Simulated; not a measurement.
# Cl6Y2, PBE: a self-consistent calculation at fixed positions

Program: an electronic-structure code (development build), plane waves with its own PAW datasets. The cell is a crystal's, with a point defect. It was generated, and needn't be a real material.

## Input

Lengths are in Å, energies in eV and positions fractional. Keys for the starting density, mixing and convergence are left out.

```yaml
crystal:
  lattice:
    - [3.512168, 6.138315, -0.055623]
    - [3.289528, -6.009281, 0.050784]
    - [2.272638, 0.096615, -5.937699]
  atoms:
    - { symbol: Cl, position: [0.196151, 0.218793, 0.717372] }
    - { symbol: Cl, position: [0.787818, 0.773768, 0.262055] }
    - { symbol: "Y", position: [0.162321, 0.849472, 0.053407] }
    - { symbol: Cl, position: [0.807304, 0.118133, 0.035491] }
    - { symbol: Cl, position: [0.453266, 0.062101, 0.247211] }
    - { symbol: "Y", position: [0.947781, 0.579113, 0.763735] }
    - { symbol: Cl, position: [0.575176, 0.968725, 0.788573] }
    - { symbol: Cl, position: [0.042369, 0.390271, 0.239034] }
kpoints:
  mp_grid: { grid: [3, 3, 3], shift: [0.0, 0.5, 0.0] }
magnetization:
  spin_polarized: false
scf:
  occupations: { method: fermi_dirac, width: 0.0304 }
  lower_state_search: "off"
hamiltonian:
  pseudopotentials: { kind: paw }
  xc: pbe
basis:
  ecutwfc: 420
```

## Result

- Free energy: -14179.7590 eV per cell, -1772.4699 eV per atom (its zero depends on the PAW datasets)
- Energy extrapolated to zero smearing: -14179.7560 eV per cell
- Valence electrons: 64
- k-points at the start of the run: 14
- Spin: not polarised

Electrons near each atom are the smooth valence density's integral over a sphere (radii in Å: Cl 1.28, Y 1.40). The spheres may overlap, only waves up to 11 Å⁻¹ are summed, and the values aren't ionic charges.

| Atom | Electrons |
|---|---|
| Cl 1 | 6.13 |
| Cl 2 | 6.25 |
| Y 3 | 9.01 |
| Cl 4 | 6.27 |
| Cl 5 | 6.23 |
| Y 6 | 8.64 |
| Cl 7 | 6.18 |
| Cl 8 | 6.14 |

Long-wave Fourier components of the smooth valence density, as its integral over the cell times exp(-iG·r), in electrons:

| h k l | d, Å | Re | Im |
|---|---|---|---|
| 1 -1 0 | 6.070 | -12.2 | -3.58 |
| 0 0 1 | 5.935 | 14.8 | -2.01 |
| 1 0 0 | 5.693 | 12.4 | 0.23 |
| 0 1 0 | 5.561 | 10.5 | 1.98 |
| 1 0 1 | 5.014 | 6.68 | 1.02 |
| 0 1 1 | 4.866 | 10.2 | -0.72 |
| 1 -1 1 | 4.282 | -7.03 | -1.96 |
| 1 -1 -1 | 4.207 | -8.06 | -0.63 |
| 1 0 -1 | 3.564 | 3.01 | -1.15 |
| 0 1 -1 | 3.553 | 5.10 | 6.27 |
| 2 -1 0 | 3.457 | -6.72 | -2.82 |
| 1 -2 0 | 3.369 | -12.3 | 1.44 |
| 1 1 1 | 3.340 | 8.76 | -2.08 |
| 2 -1 1 | 3.304 | 13.1 | 0.05 |

This state isn't known to be the ground state.
